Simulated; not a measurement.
# Ti2P2Na2O10, r2SCAN: a self-consistent calculation at fixed positions

Program: an electronic-structure code (development build), plane waves with its own PAW datasets. The cell is a known structure type with other elements put in, at an estimated volume. It was generated, and needn't be a real material.

## Input

Lengths are in Å, energies in eV and positions fractional. Keys for the starting density, mixing and convergence are left out.

```yaml
crystal:
  lattice:
    - [6.59568415, 0.0, 0.0]
    - [0.0, 8.54996566, 0.0]
    - [-3.06763578, 0.0, 6.50814797]
  atoms:
    - { symbol: Ti, position: [0.7464, 0.2617, 0.0285] }
    - { symbol: Ti, position: [0.2536, 0.7617, 0.9715] }
    - { symbol: P, position: [0.2495, 0.4344, 0.2487] }
    - { symbol: P, position: [0.7505, 0.9344, 0.7513] }
    - { symbol: Na, position: [0.2473, 0.4129, 0.7167] }
    - { symbol: Na, position: [0.7527, 0.9129, 0.2833] }
    - { symbol: O, position: [0.7486, 0.1793, 0.7472] }
    - { symbol: O, position: [0.2514, 0.6793, 0.2528] }
    - { symbol: O, position: [0.8479, 0.0392, 0.1301] }
    - { symbol: O, position: [0.1521, 0.5392, 0.8699] }
    - { symbol: O, position: [0.0612, 0.3282, 0.0919] }
    - { symbol: O, position: [0.9388, 0.8282, 0.9081] }
    - { symbol: O, position: [0.6439, 0.463, 0.8664] }
    - { symbol: O, position: [0.3561, 0.963, 0.1336] }
    - { symbol: O, position: [0.4282, 0.1793, 0.8994] }
    - { symbol: O, position: [0.5718, 0.6793, 0.1006] }
kpoints:
  mp_grid: { grid: [3, 2, 3], shift: [0.5, 0.0, 0.0] }
magnetization:
  spin_polarized: false
scf:
  occupations: { method: fermi_dirac }
  lower_state_search: "off"
hamiltonian:
  pseudopotentials: { kind: paw }
  xc: r2scan
basis:
  ecutwfc: 500
```

## Result

- Free energy: -15175.4406 eV per cell, -948.4650 eV per atom (its zero depends on the PAW datasets)
- Energy extrapolated to zero smearing: -15175.2025 eV per cell
- Valence electrons: 112
- k-points at the start of the run: 10
- Spin: not polarised

Electrons near each atom are the smooth valence density's integral over a sphere (radii in Å: Ti 1.40, P 1.39, Na 1.40, O 0.95). The spheres may overlap, only waves up to 11 Å⁻¹ are summed, and the values aren't ionic charges.

| Atom | Electrons |
|---|---|
| Ti 1 | 11.05 |
| Ti 2 | 11.05 |
| P 3 | 5.08 |
| P 4 | 5.08 |
| Na 5 | 8.74 |
| Na 6 | 8.74 |
| O 7 | 5.42 |
| O 8 | 5.42 |
| O 9 | 5.53 |
| O 10 | 5.53 |
| O 11 | 5.79 |
| O 12 | 5.79 |
| O 13 | 5.38 |
| O 14 | 5.38 |
| O 15 | 5.38 |
| O 16 | 5.38 |

Long-wave Fourier components of the smooth valence density, as its integral over the cell times exp(-iG·r), in electrons:

| h k l | d, Å | Re | Im |
|---|---|---|---|
| 0 0 1 | 6.508 | 51.3 | 0.00 |
| 1 0 0 | 5.966 | -0.76 | 0.00 |
| 1 0 -1 | 5.798 | -1.36 | 0.00 |
| 0 1 1 | 5.179 | 12.9 | -12.8 |
| 0 1 -1 | 5.179 | -12.9 | 12.8 |
| 1 1 0 | 4.893 | 14.1 | 22.3 |
| 1 -1 0 | 4.893 | -14.1 | 22.3 |
| 1 1 -1 | 4.799 | 28.1 | -3.82 |
| 1 -1 -1 | 4.799 | -28.1 | -3.82 |
| 0 2 0 | 4.275 | -7.06 | 11.2 |
| 1 0 1 | 3.684 | 3.20 | 0.00 |
| 0 2 1 | 3.573 | -14.5 | 0.17 |
| 0 2 -1 | 3.573 | -14.5 | 0.17 |
| 1 0 -2 | 3.567 | -0.90 | 0.00 |

This state isn't known to be the ground state.
